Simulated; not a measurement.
# Ru2Ca2N6, PBE: a self-consistent calculation at fixed positions

Program: an electronic-structure code (development build), plane waves with its own PAW datasets. The cell is a known structure type with other elements put in, at an estimated volume. It was generated, and needn't be a real material.

## Input

Lengths are in Å, energies in eV and positions fractional. Keys for the starting density, mixing and convergence are left out.

```yaml
crystal:
  lattice:
    - [2.391767, -1.711073, -4.325747]
    - [0.0, 2.940793, -4.325747]
    - [3.327952, 1.711073, 4.325747]
  atoms:
    - { symbol: Ru, position: [0.1553, 0.1553, 0.4659] }
    - { symbol: Ru, position: [0.8447, 0.8447, 0.5341] }
    - { symbol: Ca, position: [0.367, 0.367, 0.101] }
    - { symbol: Ca, position: [0.633, 0.633, 0.899] }
    - { symbol: "N", position: [0.553, 0.96, 0.713] }
    - { symbol: "N", position: [0.2, 0.553, 0.713] }
    - { symbol: "N", position: [0.96, 0.2, 0.713] }
    - { symbol: "N", position: [0.447, 0.04, 0.287] }
    - { symbol: "N", position: [0.8, 0.447, 0.287] }
    - { symbol: "N", position: [0.04, 0.8, 0.287] }
kpoints:
  mp_grid: { grid: [4, 4, 4], shift: [0.0, 0.0, 0.5] }
magnetization:
  spin_polarized: false
scf:
  occupations: { method: fermi_dirac, width: 0.0208 }
  lower_state_search: "off"
hamiltonian:
  pseudopotentials: { kind: paw }
  xc: pbe
basis:
  ecutwfc: 420
```

## Result

- Free energy: -17691.0476 eV per cell, -1769.1048 eV per atom (its zero depends on the PAW datasets)
- Energy extrapolated to zero smearing: -17691.0448 eV per cell
- Valence electrons: 82
- k-points at the start of the run: 12
- Spin: not polarised

Electrons near each atom are the smooth valence density's integral over a sphere (radii in Å: Ru 1.40, Ca 1.40, N 1.02). The spheres may overlap, only waves up to 11 Å⁻¹ are summed, and the values aren't ionic charges.

| Atom | Electrons |
|---|---|
| Ru 1 | 16.30 |
| Ru 2 | 16.30 |
| Ca 3 | 8.95 |
| Ca 4 | 8.95 |
| N 5 | 4.95 |
| N 6 | 4.95 |
| N 7 | 4.95 |
| N 8 | 4.95 |
| N 9 | 4.95 |
| N 10 | 4.95 |

Long-wave Fourier components of the smooth valence density, as its integral over the cell times exp(-iG·r), in electrons:

| h k l | d, Å | Re | Im |
|---|---|---|---|
| 0 0 1 | 4.857 | -18.5 | 0.00 |
| 0 1 0 | 4.326 | 6.68 | 0.00 |
| 1 1 -1 | 4.326 | 6.68 | 0.00 |
| 1 0 0 | 4.326 | 6.68 | 0.00 |
| 0 1 -1 | 3.847 | -13.3 | 0.00 |
| 1 0 -1 | 3.847 | -13.3 | 0.00 |
| 1 1 0 | 3.847 | -13.3 | 0.00 |
| 0 1 1 | 2.839 | -21.7 | 0.00 |
| 1 0 1 | 2.839 | -21.7 | 0.00 |
| 1 1 -2 | 2.839 | -21.7 | 0.00 |
| 1 2 -1 | 2.615 | 18.2 | 0.00 |
| 1 -1 0 | 2.615 | 18.2 | 0.00 |
| 2 1 -1 | 2.615 | 18.2 | 0.00 |
| 0 1 -2 | 2.451 | 6.65 | 0.00 |

This state isn't known to be the ground state.
